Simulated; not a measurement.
# Ba2Fe4S6, PBEsol: a self-consistent calculation at fixed positions

Program: an electronic-structure code (development build), plane waves with its own PAW datasets. The cell matches entry 1527523 of the Crystallography Open Database, at 1.045 times its volume per atom.

## Input

Lengths are in Å, energies in eV and positions fractional. Keys for the starting density, mixing and convergence are left out.

```yaml
crystal:
  lattice:
    - [4.4567907, 5.69257527, 0.0]
    - [4.4567907, -5.69257527, 0.0]
    - [0.0, 0.0, -5.36428432]
  atoms:
    - { symbol: Ba, position: [0.6859, 0.3141, 0.75] }
    - { symbol: Ba, position: [0.3141, 0.6859, 0.25] }
    - { symbol: Fe, position: [0.8464, 0.8464, 0.0] }
    - { symbol: Fe, position: [0.1536, 0.1536, 0.5] }
    - { symbol: Fe, position: [0.1536, 0.1536, 0.0] }
    - { symbol: Fe, position: [0.8464, 0.8464, 0.5] }
    - { symbol: S, position: [0.5842, 0.8306, 0.75] }
    - { symbol: S, position: [0.4158, 0.1694, 0.25] }
    - { symbol: S, position: [0.8306, 0.5842, 0.25] }
    - { symbol: S, position: [0.1694, 0.4158, 0.75] }
    - { symbol: S, position: [0.1147, 0.8853, 0.75] }
    - { symbol: S, position: [0.8853, 0.1147, 0.25] }
kpoints:
  mp_grid: { grid: [3, 3, 4], shift: [0.0, 0.0, 0.5] }
magnetization:
  spin_polarized: false
scf:
  occupations: { method: gaussian, width: 0.0534 }
  lower_state_search: "off"
hamiltonian:
  pseudopotentials: { kind: paw }
  xc: pbesol
basis:
  ecutwfc: 420
```

## Result

- Free energy: -34840.1451 eV per cell, -2903.3454 eV per atom (its zero depends on the PAW datasets)
- Energy extrapolated to zero smearing: -34840.1375 eV per cell
- Valence electrons: 120
- k-points at the start of the run: 8
- Spin: not polarised

Electrons near each atom are the smooth valence density's integral over a sphere (radii in Å: Ba 1.40, Fe 1.40, S 1.32). The spheres may overlap, only waves up to 11 Å⁻¹ are summed, and the values aren't ionic charges.

| Atom | Electrons |
|---|---|
| Ba 1 | 7.29 |
| Ba 2 | 7.29 |
| Fe 3 | 15.87 |
| Fe 4 | 15.87 |
| Fe 5 | 15.87 |
| Fe 6 | 15.87 |
| S 7 | 5.30 |
| S 8 | 5.30 |
| S 9 | 5.30 |
| S 10 | 5.30 |
| S 11 | 5.42 |
| S 12 | 5.42 |

Long-wave Fourier components of the smooth valence density, as its integral over the cell times exp(-iG·r), in electrons:

| h k l | d, Å | Re | Im |
|---|---|---|---|
| 0 1 0 | 7.019 | 31.6 | 0.00 |
| 1 0 0 | 7.019 | 31.6 | 0.00 |
| 1 -1 0 | 5.693 | 49.5 | 0.00 |
| 1 1 0 | 4.457 | -13.8 | 0.00 |
| 0 1 1 | 4.262 | 1.89 | 0.00 |
| 0 1 -1 | 4.262 | -1.89 | 0.00 |
| 1 0 1 | 4.262 | -1.89 | 0.00 |
| 1 0 -1 | 4.262 | 1.89 | 0.00 |
| 1 -1 1 | 3.904 | -0.47 | 0.00 |
| 1 -1 -1 | 3.904 | 0.47 | 0.00 |
| 0 2 0 | 3.509 | -22.8 | 0.00 |
| 2 0 0 | 3.509 | -22.8 | 0.00 |
| 1 -2 0 | 3.492 | 34.9 | 0.00 |
| 2 -1 0 | 3.492 | 34.9 | 0.00 |

This state isn't known to be the ground state.
